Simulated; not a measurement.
# Ge2Au2Sm2, PBE: a self-consistent calculation at fixed positions

Program: an electronic-structure code (development build), plane waves with its own PAW datasets. The cell is a known structure type with other elements put in, then strained and with its atoms displaced. It was generated, and needn't be a real material.

## Input

Lengths are in Å, energies in eV and positions fractional. Keys for the starting density, mixing and convergence are left out.

```yaml
crystal:
  lattice:
    - [2.20619, 3.88264, 0.014011]
    - [-2.259564, 3.913456, 0.036967]
    - [-0.040844, 0.052367, 7.927521]
  atoms:
    - { symbol: Ge, position: [0.346102, 0.305878, 0.226954] }
    - { symbol: Ge, position: [0.670196, 0.646553, 0.720018] }
    - { symbol: Au, position: [0.323953, 0.343994, 0.784384] }
    - { symbol: Au, position: [0.661165, 0.686735, 0.270155] }
    - { symbol: Sm, position: [0.999591, 0.991772, 0.982787] }
    - { symbol: Sm, position: [0.000295, 0.01253, 0.507994] }
kpoints:
  mp_grid: { grid: [5, 5, 3], shift: [0.0, 0.0, 0.5] }
magnetization:
  spin_polarized: false
scf:
  occupations: { method: gaussian, width: 0.1304 }
  lower_state_search: "off"
hamiltonian:
  pseudopotentials: { kind: paw }
  xc: pbe
basis:
  ecutwfc: 420
```

## Result

- Free energy: -51372.6398 eV per cell, -8562.1066 eV per atom (its zero depends on the PAW datasets)
- Energy extrapolated to zero smearing: -51372.4162 eV per cell
- Valence electrons: 98
- k-points at the start of the run: 38
- Spin: not polarised

Electrons near each atom are the smooth valence density's integral over a sphere (radii in Å: Ge 1.40, Au 1.40, Sm 1.40). The spheres may overlap, only waves up to 11 Å⁻¹ are summed, and the values aren't ionic charges.

| Atom | Electrons |
|---|---|
| Ge 1 | 12.99 |
| Ge 2 | 13.03 |
| Au 3 | 17.96 |
| Au 4 | 17.92 |
| Sm 5 | 13.67 |
| Sm 6 | 13.65 |

Long-wave Fourier components of the smooth valence density, as its integral over the cell times exp(-iG·r), in electrons:

| h k l | d, Å | Re | Im |
|---|---|---|---|
| 0 0 1 | 7.927 | 0.93 | 1.91 |
| 0 0 2 | 3.963 | -26.3 | 3.51 |
| 0 1 0 | 3.898 | -2.47 | -0.56 |
| 1 1 0 | 3.897 | -4.64 | -0.62 |
| 1 0 0 | 3.852 | -4.02 | -0.03 |
| 0 1 1 | 3.519 | 4.55 | -8.88 |
| 1 1 1 | 3.516 | -4.57 | 12.9 |
| 1 1 -1 | 3.480 | 3.45 | 3.66 |
| 0 1 -1 | 3.477 | -5.04 | -2.42 |
| 1 0 -1 | 3.468 | -5.30 | -10.5 |
| 1 0 1 | 3.461 | 4.62 | -3.23 |
| 0 1 2 | 2.801 | 35.1 | 0.04 |
| 1 1 2 | 2.797 | 32.6 | 0.43 |
| 1 0 -2 | 2.765 | 32.1 | -0.94 |

This state isn't known to be the ground state.
